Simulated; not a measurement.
# Nb, PBE0: a self-consistent calculation at fixed positions

Program: an electronic-structure code (development build), plane waves with its own PAW datasets. The cell is a known structure type with other elements put in, at an estimated volume. It was generated, and needn't be a real material.

## Input

Lengths are in Å, energies in eV and positions fractional. Keys for the starting density, mixing and convergence are left out.

```yaml
crystal:
  lattice:
    - [0.0, 2.106387, 2.106387]
    - [2.106387, 0.0, 2.106387]
    - [2.106387, 2.106387, 0.0]
  atoms:
    - { symbol: Nb, position: [0.0, 0.0, 0.0] }
kpoints:
  mp_grid: { grid: [5, 5, 5], shift: [0, 0, 0] }
magnetization:
  spin_polarized: false
scf:
  occupations: { method: fermi_dirac }
hamiltonian:
  pseudopotentials: { kind: paw }
  xc: pbe0
basis:
  ecutwfc: 420
```

## Result

The hybrid ran on the mesh above. Its free energy and density were then corrected to a 7×7×7 mesh, by adding the change that a PBE run showed between the two meshes.

- Free energy: -4553.5143 eV per cell, -4553.5143 eV per atom (its zero depends on the PAW datasets)
- Valence electrons: 13
- k-points at the start of the run: 10
- Spin: not polarised

Electrons near each atom are the smooth valence density's integral over a sphere (radii in Å: Nb 1.40). The spheres may overlap, only waves up to 11 Å⁻¹ are summed, and the values aren't ionic charges.

| Atom | Electrons |
|---|---|
| Nb 1 | 11.35 |

Long-wave Fourier components of the smooth valence density, as its integral over the cell times exp(-iG·r), in electrons:

| h k l | d, Å | Re | Im |
|---|---|---|---|
| 0 0 1 | 2.432 | 5.09 | 0.00 |
| 0 1 0 | 2.432 | 5.09 | 0.00 |
| 1 0 0 | 2.432 | 5.09 | 0.00 |
| 1 1 1 | 2.432 | 5.09 | 0.00 |
| 0 1 1 | 2.106 | 4.00 | 0.00 |
| 1 0 1 | 2.106 | 4.00 | 0.00 |
| 1 1 0 | 2.106 | 4.00 | 0.00 |
| 0 1 -1 | 1.489 | 1.84 | 0.00 |
| 1 0 -1 | 1.489 | 1.84 | 0.00 |
| 1 1 2 | 1.489 | 1.84 | 0.00 |
| 1 2 1 | 1.489 | 1.84 | 0.00 |
| 1 -1 0 | 1.489 | 1.84 | 0.00 |
| 2 1 1 | 1.489 | 1.84 | 0.00 |
| 0 1 2 | 1.270 | 0.86 | 0.00 |

This state isn't known to be the ground state.
